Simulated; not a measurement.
# Ta6Au2, r2SCAN: a self-consistent calculation at fixed positions

Program: an electronic-structure code (development build), plane waves with its own PAW datasets. The cell is strained, with displaced atoms. It was generated, and needn't be a real material.

## Input

Lengths are in Å, energies in eV and positions fractional. Keys for the starting density, mixing and convergence are left out.

```yaml
crystal:
  lattice:
    - [5.351623, 0.020338, 0.012404]
    - [0.020338, 5.333339, -0.235084]
    - [0.012404, -0.235084, 5.248011]
  atoms:
    - { symbol: Ta, position: [0.243293, 0.016198, 0.502582] }
    - { symbol: Ta, position: [0.507021, 0.746182, 0.012953] }
    - { symbol: Ta, position: [0.75534, 0.995442, 0.506831] }
    - { symbol: Ta, position: [0.49137, 0.24693, 0.004618] }
    - { symbol: Ta, position: [0.000488, 0.497757, 0.747512] }
    - { symbol: Ta, position: [0.013401, 0.505009, 0.245985] }
    - { symbol: Au, position: [0.002753, 0.993221, 0.003375] }
    - { symbol: Au, position: [0.505786, 0.500419, 0.498224] }
kpoints:
  mp_grid: { grid: [4, 4, 4], shift: [0.0, 0.5, 0.5] }
magnetization:
  spin_polarized: false
scf:
  occupations: { method: fermi_dirac, width: 0.1419 }
  lower_state_search: "off"
hamiltonian:
  pseudopotentials: { kind: paw }
  xc: r2scan
basis:
  ecutwfc: 500
```

## Result

- Free energy: -85993.1146 eV per cell, -10749.1393 eV per atom (its zero depends on the PAW datasets)
- Energy extrapolated to zero smearing: -85992.8347 eV per cell
- Valence electrons: 116
- k-points at the start of the run: 32
- Spin: not polarised

Electrons near each atom are the smooth valence density's integral over a sphere (radii in Å: Ta 1.40, Au 1.40). The spheres may overlap, only waves up to 11 Å⁻¹ are summed, and the values aren't ionic charges.

| Atom | Electrons |
|---|---|
| Ta 1 | 11.18 |
| Ta 2 | 11.17 |
| Ta 3 | 11.17 |
| Ta 4 | 11.18 |
| Ta 5 | 11.21 |
| Ta 6 | 11.21 |
| Au 7 | 18.08 |
| Au 8 | 18.06 |

Long-wave Fourier components of the smooth valence density, as its integral over the cell times exp(-iG·r), in electrons:

| h k l | d, Å | Re | Im |
|---|---|---|---|
| 1 0 0 | 5.351 | 0.78 | -0.70 |
| 0 1 0 | 5.317 | -0.12 | 0.15 |
| 0 0 1 | 5.232 | 0.07 | -1.04 |
| 0 1 -1 | 3.907 | 10.3 | 0.80 |
| 1 1 0 | 3.787 | 9.93 | 0.67 |
| 1 -1 0 | 3.757 | 13.7 | -0.66 |
| 1 0 1 | 3.751 | 9.72 | -0.01 |
| 1 0 -1 | 3.732 | 11.4 | -1.65 |
| 0 1 1 | 3.574 | 11.7 | 1.44 |
| 1 1 -1 | 3.158 | -0.70 | 1.24 |
| 1 -1 1 | 3.152 | -0.40 | -0.81 |
| 1 1 1 | 2.985 | 0.00 | 0.38 |
| 1 -1 -1 | 2.960 | -1.13 | 0.02 |
| 2 0 0 | 2.676 | 32.4 | -2.09 |

This state isn't known to be the ground state.
